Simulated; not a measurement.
# PbOYb3, r2SCAN: a self-consistent calculation at fixed positions

Program: an electronic-structure code (development build), plane waves with its own PAW datasets. The cell is a slab in vacuum. It was generated, and needn't be a real material.

## Input

Lengths are in Å, energies in eV and positions fractional. Keys for the starting density, mixing and convergence are left out.

```yaml
crystal:
  lattice:
    - [4.851048, 0.0, 0.0]
    - [0.042417, -4.987584, 0.0]
    - [0.0, 0.0, 19.42043347]
  atoms:
    - { symbol: Pb, position: [0.971312, 0.014127, 0.56231667] }
    - { symbol: O, position: [0.485438, 0.512457, 0.43825479] }
    - { symbol: Yb, position: [0.490355, 0.007573, 0.4399774] }
    - { symbol: Yb, position: [0.992577, 0.515441, 0.43768333] }
    - { symbol: Yb, position: [0.459144, 0.522992, 0.55827984] }
kpoints:
  mp_grid: { grid: [4, 4, 1], shift: [0.0, 0.0, 0.0] }
magnetization:
  spin_polarized: false
scf:
  occupations: { method: fermi_dirac }
  lower_state_search: standard
hamiltonian:
  pseudopotentials: { kind: paw }
  xc: r2scan
efield:
  axis: 3
  dipole_correction: true
basis:
  ecutwfc: 500
```

## Result

- Free energy: -53910.1094 eV per cell, -10782.0219 eV per atom (its zero depends on the PAW datasets)
- Energy extrapolated to zero smearing: -53909.9726 eV per cell
- Valence electrons: 92
- k-points at the start of the run: 10
- Spin: not polarised

Electrons near each atom are the smooth valence density's integral over a sphere (radii in Å: Pb 1.40, O 0.95, Yb 1.40). The spheres may overlap, only waves up to 11 Å⁻¹ are summed, and the values aren't ionic charges.

| Atom | Electrons |
|---|---|
| Pb 1 | 12.10 |
| O 2 | 5.66 |
| Yb 3 | 22.03 |
| Yb 4 | 22.05 |
| Yb 5 | 22.02 |

Long-wave Fourier components of the smooth valence density, as its integral over the cell times exp(-iG·r), in electrons:

| h k l | d, Å | Re | Im |
|---|---|---|---|
| 0 0 1 | 19.420 | -84.4 | -6.27 |
| 0 0 2 | 9.710 | 63.5 | 11.3 |
| 0 0 3 | 6.473 | -34.6 | -14.3 |
| 0 1 0 | 4.988 | -14.4 | 3.38 |
| 0 0 4 | 4.855 | 3.97 | 14.9 |
| 1 0 0 | 4.851 | -14.1 | -3.94 |
| 0 1 1 | 4.831 | 13.3 | -3.77 |
| 0 1 -1 | 4.831 | 13.5 | -2.49 |
| 1 0 1 | 4.706 | 14.1 | 2.62 |
| 1 0 -1 | 4.706 | 12.5 | 4.75 |
| 0 1 2 | 4.437 | -10.3 | 3.96 |
| 0 1 -2 | 4.437 | -10.8 | 0.91 |
| 1 0 2 | 4.340 | -12.5 | -0.83 |
| 1 0 -2 | 4.340 | -9.56 | -5.09 |

This state isn't known to be the ground state.
